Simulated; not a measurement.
# Os2Ca2S2P2, PBE with spin-orbit coupling: a self-consistent calculation at fixed positions

Program: an electronic-structure code (development build), plane waves with its own PAW datasets. The cell is a known structure type with other elements put in, then strained and with its atoms displaced. It was generated, and needn't be a real material.

## Input

Lengths are in Å, energies in eV and positions fractional. Keys for the starting density, mixing and convergence are left out.

```yaml
crystal:
  lattice:
    - [1.986566, 3.456149, -0.005994]
    - [-1.988981, 3.457543, -0.016339]
    - [0.031293, -0.039003, 12.037628]
  atoms:
    - { symbol: Os, position: [0.965934, 0.002618, 0.435916], spin: 2, spin_axis: [0.0026, -0.00324, 0.99999] }
    - { symbol: Os, position: [0.941864, 0.961478, 0.917596], spin: 2, spin_axis: [0.0026, -0.00324, 0.99999] }
    - { symbol: Ca, position: [0.41233, 0.296087, 0.722056] }
    - { symbol: Ca, position: [0.656182, 0.639042, 0.206578] }
    - { symbol: S, position: [0.602897, 0.724357, 0.509921] }
    - { symbol: S, position: [0.43623, 0.244755, 0.024043] }
    - { symbol: P, position: [0.010149, 0.008985, 0.274204] }
    - { symbol: P, position: [0.033399, 0.981726, 0.762921] }
kpoints:
  mp_grid: { grid: [5, 5, 2], shift: [0.5, 0.5, 0.0] }
magnetization:
  noncollinear: true
  spin_orbit: true
scf:
  occupations: { method: cold, width: 0.0158 }
hamiltonian:
  pseudopotentials: { kind: paw_fr }
  xc: pbe
basis:
  ecutwfc: 420
```

## Result

- Free energy: -29771.2771 eV per cell, -3721.4096 eV per atom (its zero depends on the PAW datasets)
- Energy extrapolated to zero smearing: -29771.2771 eV per cell
- Valence electrons: 74
- k-points at the start of the run: 50
- Spin: spinor wavefunctions, with every site's spin moment under 0.01 μB

Electrons near each atom are the smooth valence density's integral over a sphere (radii in Å: Os 1.40, Ca 1.40, S 1.32, P 1.39). The spheres may overlap, only waves up to 11 Å⁻¹ are summed, and the values aren't ionic charges.

| Atom | Electrons |
|---|---|
| Os 1 | 15.12 |
| Os 2 | 15.25 |
| Ca 3 | 9.04 |
| Ca 4 | 8.86 |
| S 5 | 5.38 |
| S 6 | 5.44 |
| P 7 | 5.70 |
| P 8 | 6.03 |

Long-wave Fourier components of the smooth valence density, as its integral over the cell times exp(-iG·r), in electrons:

| h k l | d, Å | Re | Im |
|---|---|---|---|
| 0 0 1 | 12.037 | -0.24 | 1.35 |
| 0 0 2 | 6.019 | 3.29 | 14.4 |
| 0 0 3 | 4.012 | -5.23 | -1.68 |
| 1 1 0 | 3.457 | 17.1 | 7.53 |
| 0 1 0 | 3.447 | 18.8 | 1.09 |
| 1 0 0 | 3.445 | 10.1 | 7.85 |
| 1 1 -1 | 3.328 | 10.9 | 5.49 |
| 0 1 -1 | 3.321 | -9.03 | -4.40 |
| 1 1 1 | 3.317 | -15.1 | 6.33 |
| 1 0 1 | 3.313 | 5.54 | -0.62 |
| 1 0 -1 | 3.311 | -8.45 | 0.97 |
| 0 1 1 | 3.307 | 6.89 | 1.46 |
| 0 0 4 | 3.009 | 10.0 | 21.9 |
| 1 1 -2 | 3.006 | 13.0 | -11.9 |

This state isn't known to be the ground state.
